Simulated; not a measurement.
# O2, PBE: a self-consistent calculation at fixed positions

Program: an electronic-structure code (development build), plane waves with its own PAW datasets. The system is an isolated atom, molecule or cluster in a periodic box.

## Input

Lengths are in Å, energies in eV and positions fractional. Keys for the starting density, mixing and convergence are left out.

```yaml
crystal:
  lattice:
    - [7.114786, 0.0, 0.0]
    - [0.0, 8.958688, 0.0]
    - [0.0, 0.0, 6.051176]
  atoms:
    - { symbol: O, position: [0.278346, 0.37529, 0.536134] }
    - { symbol: O, position: [0.085691, 0.298743, 0.405294] }
kpoints:
  mp_grid: { grid: [1, 1, 1], shift: [0.0, 0.0, 0.0] }
magnetization:
  spin_polarized: false
scf:
  occupations: { method: fermi_dirac }
  lower_state_search: "off"
hamiltonian:
  pseudopotentials: { kind: paw }
  xc: pbe
basis:
  ecutwfc: 420
```

## Result

- Free energy: -1125.7356 eV per cell, -562.8678 eV per atom (its zero depends on the PAW datasets)
- Energy extrapolated to zero smearing: -1125.5970 eV per cell
- Valence electrons: 12
- k-points at the start of the run: 1
- Spin: not polarised

Electrons near each atom are the smooth valence density's integral over a sphere (radii in Å: O 0.95). The spheres may overlap, only waves up to 11 Å⁻¹ are summed, and the values aren't ionic charges.

| Atom | Electrons |
|---|---|
| O 1 | 5.09 |
| O 2 | 5.09 |

Long-wave Fourier components of the smooth valence density, as its integral over the cell times exp(-iG·r), in electrons:

| h k l | d, Å | Re | Im |
|---|---|---|---|
| 0 1 0 | 8.959 | -5.80 | -9.52 |
| 1 0 0 | 7.115 | 3.82 | -8.41 |
| 0 0 1 | 6.051 | -9.83 | -1.83 |
| 1 1 0 | 5.572 | -7.11 | 0.85 |
| 1 -1 0 | 5.572 | 5.63 | 8.28 |
| 0 1 1 | 5.014 | 2.96 | 7.80 |
| 0 1 -1 | 5.014 | 6.86 | 7.66 |
| 1 0 1 | 4.609 | -3.11 | 4.44 |
| 1 0 -1 | 4.609 | -2.40 | 9.70 |
| 0 2 0 | 4.479 | -4.12 | 7.95 |
| 1 1 1 | 4.099 | 3.07 | 0.20 |
| 1 1 -1 | 4.099 | 8.46 | -2.65 |
| 1 -1 1 | 4.099 | -2.82 | -6.43 |
| 1 -1 -1 | 4.099 | -6.86 | -6.92 |

This state isn't known to be the ground state.
